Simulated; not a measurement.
# S4Sb4I4, PBE: a self-consistent calculation at fixed positions

Program: an electronic-structure code (development build), plane waves with its own PAW datasets. The cell is disordered. It was generated, and needn't be a real material.

## Input

Lengths are in Å, energies in eV and positions fractional. Keys for the starting density, mixing and convergence are left out.

```yaml
crystal:
  lattice:
    - [8.010415, 0.017593, 0.943219]
    - [-2.478691, 7.950496, 0.265905]
    - [0.921164, 0.884755, 5.869228]
  atoms:
    - { symbol: S, position: [0.062311, 0.890167, 0.048729] }
    - { symbol: S, position: [0.378694, 0.997979, 0.647691] }
    - { symbol: S, position: [0.159867, 0.75635, 0.462523] }
    - { symbol: S, position: [0.40192, 0.342964, 0.837925] }
    - { symbol: Sb, position: [0.555747, 0.715753, 0.442198] }
    - { symbol: Sb, position: [0.491585, 0.340848, 0.297713] }
    - { symbol: Sb, position: [0.310277, 0.663992, 0.993638] }
    - { symbol: Sb, position: [0.903391, 0.386323, 0.304424] }
    - { symbol: I, position: [0.068353, 0.394251, 0.742808] }
    - { symbol: I, position: [0.068227, 0.085054, 0.446641] }
    - { symbol: I, position: [0.745621, 0.013288, 0.951847] }
    - { symbol: I, position: [0.771781, 0.635352, 0.817021] }
kpoints:
  mp_grid: { grid: [3, 3, 3], shift: [0.0, 0.0, 0.5] }
magnetization:
  spin_polarized: false
scf:
  occupations: { method: fermi_dirac }
  lower_state_search: "off"
hamiltonian:
  pseudopotentials: { kind: paw }
  xc: pbe
basis:
  ecutwfc: 420
```

## Result

- Free energy: -59590.7235 eV per cell, -4965.8936 eV per atom (its zero depends on the PAW datasets)
- Energy extrapolated to zero smearing: -59590.5374 eV per cell
- Valence electrons: 152
- k-points at the start of the run: 14
- Spin: not polarised

Electrons near each atom are the smooth valence density's integral over a sphere (radii in Å: S 1.32, Sb 1.40, I 1.40). The spheres may overlap, only waves up to 11 Å⁻¹ are summed, and the values aren't ionic charges.

| Atom | Electrons |
|---|---|
| S 1 | 4.89 |
| S 2 | 4.92 |
| S 3 | 4.95 |
| S 4 | 4.99 |
| Sb 5 | 12.75 |
| Sb 6 | 12.76 |
| Sb 7 | 12.75 |
| Sb 8 | 12.80 |
| I 9 | 14.98 |
| I 10 | 14.95 |
| I 11 | 15.00 |
| I 12 | 14.98 |

Long-wave Fourier components of the smooth valence density, as its integral over the cell times exp(-iG·r), in electrons:

| h k l | d, Å | Re | Im |
|---|---|---|---|
| 0 1 0 | 7.779 | -14.3 | 1.78 |
| 1 0 0 | 7.315 | 9.20 | 3.86 |
| 1 -1 0 | 6.547 | 9.13 | 18.0 |
| 0 0 1 | 5.646 | -1.99 | 4.71 |
| 1 0 1 | 5.378 | -5.86 | 18.6 |
| 0 1 1 | 5.140 | -12.1 | 8.29 |
| 1 1 0 | 4.608 | 1.44 | -14.0 |
| 1 -1 1 | 4.505 | -20.3 | 8.72 |
| 1 1 1 | 4.346 | 0.40 | 4.80 |
| 0 1 -1 | 4.155 | 9.64 | 13.6 |
| 1 -1 -1 | 4.078 | -2.97 | 8.14 |
| 1 -2 0 | 4.048 | 15.8 | 3.78 |
| 1 0 -1 | 3.906 | -1.87 | 0.78 |
| 0 2 0 | 3.889 | 1.14 | 0.59 |

This state isn't known to be the ground state.
